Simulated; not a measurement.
# Au2Rb2F2, PBE: a self-consistent calculation at fixed positions

Program: an electronic-structure code (development build), plane waves with its own PAW datasets. The cell is disordered. It was generated, and needn't be a real material.

## Input

Lengths are in Å, energies in eV and positions fractional. Keys for the starting density, mixing and convergence are left out.

```yaml
crystal:
  lattice:
    - [5.272488, -0.276268, 0.716719]
    - [0.475004, 5.857214, 0.606581]
    - [-0.781858, 0.868906, 5.719062]
  atoms:
    - { symbol: Au, position: [0.556472, 0.138237, 0.843437] }
    - { symbol: Au, position: [0.089643, 0.19319, 0.074156] }
    - { symbol: Rb, position: [0.046107, 0.765675, 0.78085] }
    - { symbol: Rb, position: [0.58206, 0.450052, 0.268992] }
    - { symbol: F, position: [0.253038, 0.83813, 0.31274] }
    - { symbol: F, position: [0.083261, 0.46575, 0.454312] }
kpoints:
  mp_grid: { grid: [4, 3, 3], shift: [0.5, 0.5, 0.5] }
magnetization:
  spin_polarized: false
scf:
  occupations: { method: fermi_dirac }
  lower_state_search: "off"
hamiltonian:
  pseudopotentials: { kind: paw }
  xc: pbe
basis:
  ecutwfc: 420
```

## Result

- Free energy: -34450.0864 eV per cell, -5741.6811 eV per atom (its zero depends on the PAW datasets)
- Energy extrapolated to zero smearing: -34450.0748 eV per cell
- Valence electrons: 70
- k-points at the start of the run: 18
- Spin: not polarised

Electrons near each atom are the smooth valence density's integral over a sphere (radii in Å: Au 1.40, Rb 1.40, F 0.96). The spheres may overlap, only waves up to 11 Å⁻¹ are summed, and the values aren't ionic charges.

| Atom | Electrons |
|---|---|
| Au 1 | 17.68 |
| Au 2 | 17.59 |
| Rb 3 | 7.45 |
| Rb 4 | 7.46 |
| F 5 | 6.59 |
| F 6 | 6.59 |

Long-wave Fourier components of the smooth valence density, as its integral over the cell times exp(-iG·r), in electrons:

| h k l | d, Å | Re | Im |
|---|---|---|---|
| 0 1 0 | 5.733 | 7.42 | -19.1 |
| 0 0 1 | 5.669 | 15.2 | -1.86 |
| 1 0 0 | 5.322 | 4.76 | -11.6 |
| 0 1 1 | 4.618 | 16.2 | -7.74 |
| 1 1 0 | 3.992 | -1.01 | 2.10 |
| 1 0 -1 | 3.918 | 9.59 | 8.66 |
| 1 0 1 | 3.844 | -10.1 | -7.03 |
| 1 -1 0 | 3.815 | -8.46 | -6.60 |
| 0 1 -1 | 3.623 | 13.5 | -26.0 |
| 1 1 1 | 3.525 | -25.8 | -12.6 |
| 1 -1 -1 | 3.452 | 0.17 | 12.7 |
| 1 1 -1 | 3.053 | 20.3 | 3.92 |
| 1 -1 1 | 2.940 | 15.1 | -10.2 |
| 0 2 0 | 2.866 | -8.59 | -8.18 |

This state isn't known to be the ground state.
